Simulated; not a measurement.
# As2K2Mn2, PBE: a self-consistent calculation at fixed positions

Program: an electronic-structure code (development build), plane waves with its own PAW datasets. The cell is a known structure type with other elements put in, at an estimated volume. It was generated, and needn't be a real material.

## Input

Lengths are in Å, energies in eV and positions fractional. Keys for the starting density, mixing and convergence are left out.

```yaml
crystal:
  lattice:
    - [4.495359, 0.0, 0.0]
    - [0.0, 4.495359, 0.0]
    - [0.0, 0.0, 8.039578]
  atoms:
    - { symbol: As, position: [0.0, 0.5, 0.178] }
    - { symbol: As, position: [0.5, 0.0, 0.822] }
    - { symbol: K, position: [0.0, 0.5, 0.646] }
    - { symbol: K, position: [0.5, 0.0, 0.354] }
    - { symbol: Mn, position: [0.0, 0.0, 0.0] }
    - { symbol: Mn, position: [0.5, 0.5, 0.0] }
kpoints:
  mp_grid: { grid: [4, 4, 3], shift: [0.0, 0.0, 0.0] }
magnetization:
  spin_polarized: false
scf:
  occupations: { method: fermi_dirac }
  lower_state_search: "off"
hamiltonian:
  pseudopotentials: { kind: paw }
  xc: pbe
basis:
  ecutwfc: 420
```

## Result

- Free energy: -20584.4794 eV per cell, -3430.7466 eV per atom (its zero depends on the PAW datasets)
- Energy extrapolated to zero smearing: -20584.2902 eV per cell
- Valence electrons: 78
- k-points at the start of the run: 12
- Spin: not polarised

Electrons near each atom are the smooth valence density's integral over a sphere (radii in Å: As 1.40, K 1.40, Mn 1.40). The spheres may overlap, only waves up to 11 Å⁻¹ are summed, and the values aren't ionic charges.

| Atom | Electrons |
|---|---|
| As 1 | 13.99 |
| As 2 | 13.99 |
| K 3 | 7.83 |
| K 4 | 7.83 |
| Mn 5 | 14.11 |
| Mn 6 | 14.11 |

Long-wave Fourier components of the smooth valence density, as its integral over the cell times exp(-iG·r), in electrons:

| h k l | d, Å | Re | Im |
|---|---|---|---|
| 0 0 1 | 8.040 | 31.0 | 0.00 |
| 0 0 2 | 4.020 | 5.86 | 0.00 |
| 0 1 1 | 3.924 | 0.00 | 11.3 |
| 0 1 -1 | 3.924 | 0.00 | -11.3 |
| 1 0 1 | 3.924 | 0.00 | -11.3 |
| 1 0 -1 | 3.924 | 0.00 | 11.3 |
| 1 1 0 | 3.179 | -10.1 | 0.00 |
| 1 -1 0 | 3.179 | -10.1 | 0.00 |
| 0 1 2 | 2.997 | 0.00 | 25.4 |
| 0 1 -2 | 2.997 | 0.00 | -25.4 |
| 1 0 2 | 2.997 | 0.00 | -25.4 |
| 1 0 -2 | 2.997 | 0.00 | 25.4 |
| 1 1 1 | 2.956 | 18.0 | 0.00 |
| 1 1 -1 | 2.956 | 18.0 | 0.00 |

This state isn't known to be the ground state.
